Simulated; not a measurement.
# Ni4Si4, PBE: a self-consistent calculation at fixed positions

Program: an electronic-structure code (development build), plane waves with its own PAW datasets. The cell is strained, with displaced atoms. It was generated, and needn't be a real material.

## Input

Lengths are in Å, energies in eV and positions fractional. Keys for the starting density, mixing and convergence are left out.

```yaml
crystal:
  lattice:
    - [4.487551, -0.120062, -0.069467]
    - [-0.120062, 4.542786, -0.025432]
    - [-0.069467, -0.025432, 4.393601]
  atoms:
    - { symbol: Ni, position: [0.155106, 0.162826, 0.151062] }
    - { symbol: Ni, position: [0.319772, 0.845764, 0.652117] }
    - { symbol: Ni, position: [0.641593, 0.33647, 0.870233] }
    - { symbol: Ni, position: [0.881553, 0.631894, 0.372818] }
    - { symbol: Si, position: [0.850598, 0.886265, 0.858304] }
    - { symbol: Si, position: [0.69867, 0.156092, 0.356509] }
    - { symbol: Si, position: [0.410208, 0.6374, 0.138977] }
    - { symbol: Si, position: [0.151879, 0.363206, 0.653972] }
kpoints:
  mp_grid: { grid: [4, 4, 4], shift: [0.5, 0.0, 0.5] }
magnetization:
  spin_polarized: false
scf:
  occupations: { method: fermi_dirac }
  lower_state_search: "off"
hamiltonian:
  pseudopotentials: { kind: paw }
  xc: pbe
basis:
  ecutwfc: 420
```

## Result

- Free energy: -25904.2518 eV per cell, -3238.0315 eV per atom (its zero depends on the PAW datasets)
- Energy extrapolated to zero smearing: -25904.2061 eV per cell
- Valence electrons: 88
- k-points at the start of the run: 32
- Spin: not polarised

Electrons near each atom are the smooth valence density's integral over a sphere (radii in Å: Ni 1.38, Si 1.40). The spheres may overlap, only waves up to 11 Å⁻¹ are summed, and the values aren't ionic charges.

| Atom | Electrons |
|---|---|
| Ni 1 | 18.33 |
| Ni 2 | 18.19 |
| Ni 3 | 18.37 |
| Ni 4 | 18.33 |
| Si 5 | 3.95 |
| Si 6 | 3.95 |
| Si 7 | 3.93 |
| Si 8 | 4.07 |

Long-wave Fourier components of the smooth valence density, as its integral over the cell times exp(-iG·r), in electrons:

| h k l | d, Å | Re | Im |
|---|---|---|---|
| 0 1 0 | 4.538 | -1.67 | -2.74 |
| 1 0 0 | 4.481 | 3.87 | -3.47 |
| 0 0 1 | 4.392 | 0.09 | 0.35 |
| 1 -1 0 | 3.277 | -4.09 | -25.9 |
| 1 0 -1 | 3.188 | -5.98 | 24.3 |
| 0 1 -1 | 3.176 | 4.46 | -29.0 |
| 0 1 1 | 3.136 | -1.54 | -24.5 |
| 1 1 0 | 3.107 | 1.83 | -19.7 |
| 1 0 1 | 3.088 | -5.26 | -21.2 |
| 1 -1 -1 | 2.644 | 10.7 | 25.0 |
| 1 -1 1 | 2.609 | 14.2 | -20.4 |
| 1 1 -1 | 2.574 | 12.3 | -26.2 |
| 1 1 1 | 2.500 | 9.58 | 25.9 |
| 0 2 0 | 2.269 | -15.9 | -0.78 |

This state isn't known to be the ground state.
